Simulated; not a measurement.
# Rb2Na2Sn2, PBE: a self-consistent calculation at fixed positions

Program: an electronic-structure code (development build), plane waves with its own PAW datasets. The cell is a known structure type with other elements put in, then strained and with its atoms displaced. It was generated, and needn't be a real material.

## Input

Lengths are in Å, energies in eV and positions fractional. Keys for the starting density, mixing and convergence are left out.

```yaml
crystal:
  lattice:
    - [4.760973, -0.102237, 0.09475]
    - [-0.102237, 4.849509, 0.078124]
    - [0.152516, 0.125754, 7.788441]
  atoms:
    - { symbol: Rb, position: [0.982293, 0.481874, 0.674807] }
    - { symbol: Rb, position: [0.51752, 0.986895, 0.361125] }
    - { symbol: Na, position: [0.02982, 0.97965, 0.97468] }
    - { symbol: Na, position: [0.518896, 0.492645, 0.97406] }
    - { symbol: Sn, position: [0.018469, 0.484664, 0.243022] }
    - { symbol: Sn, position: [0.503652, 0.997873, 0.806004] }
kpoints:
  mp_grid: { grid: [4, 4, 3], shift: [0.5, 0.5, 0.5] }
magnetization:
  spin_polarized: false
scf:
  occupations: { method: fermi_dirac, width: 0.0143 }
  lower_state_search: "off"
hamiltonian:
  pseudopotentials: { kind: paw }
  xc: pbe
basis:
  ecutwfc: 420
```

## Result

- Free energy: -21553.7360 eV per cell, -3592.2893 eV per atom (its zero depends on the PAW datasets)
- Energy extrapolated to zero smearing: -21553.7341 eV per cell
- Valence electrons: 64
- k-points at the start of the run: 24
- Spin: not polarised

Electrons near each atom are the smooth valence density's integral over a sphere (radii in Å: Rb 1.40, Na 1.40, Sn 1.40). The spheres may overlap, only waves up to 11 Å⁻¹ are summed, and the values aren't ionic charges.

| Atom | Electrons |
|---|---|
| Rb 1 | 7.53 |
| Rb 2 | 7.50 |
| Na 3 | 8.53 |
| Na 4 | 8.51 |
| Sn 5 | 12.20 |
| Sn 6 | 12.36 |

Long-wave Fourier components of the smooth valence density, as its integral over the cell times exp(-iG·r), in electrons:

| h k l | d, Å | Re | Im |
|---|---|---|---|
| 0 0 1 | 7.781 | 13.1 | 2.95 |
| 0 1 0 | 4.844 | 0.06 | -0.48 |
| 1 0 0 | 4.755 | -0.21 | -0.19 |
| 0 1 1 | 4.176 | 1.72 | 11.0 |
| 1 0 1 | 4.132 | -3.52 | -11.6 |
| 0 1 -1 | 4.052 | 2.25 | -9.74 |
| 1 0 -1 | 3.986 | -0.72 | 9.21 |
| 0 0 2 | 3.890 | -7.76 | 11.2 |
| 1 -1 0 | 3.470 | -14.1 | -0.12 |
| 1 1 0 | 3.322 | -13.1 | -1.56 |
| 1 -1 1 | 3.175 | 17.2 | -1.71 |
| 1 -1 -1 | 3.162 | 11.8 | -5.36 |
| 1 1 1 | 3.113 | 16.0 | 1.75 |
| 0 1 2 | 3.084 | 2.55 | 15.2 |

This state isn't known to be the ground state.
